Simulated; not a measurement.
# Sr2S2H2, a composed functional: a self-consistent calculation at fixed positions

Program: an electronic-structure code (development build), plane waves with its own PAW datasets. The cell is a known structure type with other elements put in, at an estimated volume. It was generated, and needn't be a real material.

## Input

Lengths are in Å, energies in eV and positions fractional. Keys for the starting density, mixing and convergence are left out.

```yaml
crystal:
  lattice:
    - [4.041669, 0.0, 0.0]
    - [0.0, 4.041669, 0.0]
    - [0.0, 0.0, 6.853607]
  atoms:
    - { symbol: Sr, position: [0.25, 0.25, 0.204] }
    - { symbol: Sr, position: [0.75, 0.75, 0.796] }
    - { symbol: S, position: [0.25, 0.25, 0.6478] }
    - { symbol: S, position: [0.75, 0.75, 0.3522] }
    - { symbol: H, position: [0.75, 0.25, 0.0] }
    - { symbol: H, position: [0.25, 0.75, 0.0] }
kpoints:
  mp_grid: { grid: [3, 3, 2], shift: [0, 0, 0] }
magnetization:
  spin_polarized: false
scf:
  occupations: { method: fermi_dirac }
hamiltonian:
  pseudopotentials: { kind: paw }
  xc: { exchange: pbe, correlation: pbe, exx: { coeff: 0.1 } }
basis:
  ecutwfc: 420
```

## Result

The hybrid ran on the mesh above. Its free energy and density were then corrected to a 5×5×3 mesh, by adding the change that a PBE run showed between the two meshes.

- Free energy: -8930.8038 eV per cell, -1488.4673 eV per atom (its zero depends on the PAW datasets)
- Valence electrons: 34
- k-points at the start of the run: 6
- Spin: not polarised

Electrons near each atom are the smooth valence density's integral over a sphere (radii in Å: Sr 1.40, S 1.32, H 0.66). The spheres may overlap, only waves up to 11 Å⁻¹ are summed, and the values aren't ionic charges.

| Atom | Electrons |
|---|---|
| Sr 1 | 8.07 |
| Sr 2 | 8.07 |
| S 3 | 5.13 |
| S 4 | 5.13 |
| H 5 | 0.63 |
| H 6 | 0.63 |

Long-wave Fourier components of the smooth valence density, as its integral over the cell times exp(-iG·r), in electrons:

| h k l | d, Å | Re | Im |
|---|---|---|---|
| 0 0 1 | 6.854 | 0.46 | 0.00 |
| 0 1 1 | 3.481 | -5.17 | 0.00 |
| 0 1 -1 | 3.481 | 5.17 | 0.00 |
| 1 0 1 | 3.481 | -5.17 | 0.00 |
| 1 0 -1 | 3.481 | 5.17 | 0.00 |
| 0 0 2 | 3.427 | -9.18 | 0.00 |
| 1 1 0 | 2.858 | -11.9 | 0.00 |
| 1 -1 0 | 2.858 | 11.9 | 0.00 |
| 1 1 1 | 2.638 | 1.47 | 0.00 |
| 1 1 -1 | 2.638 | 1.47 | 0.00 |
| 1 -1 1 | 2.638 | -1.47 | 0.00 |
| 1 -1 -1 | 2.638 | -1.47 | 0.00 |
| 0 1 2 | 2.614 | -8.01 | 0.00 |
| 0 1 -2 | 2.614 | 8.01 | 0.00 |

This state isn't known to be the ground state.
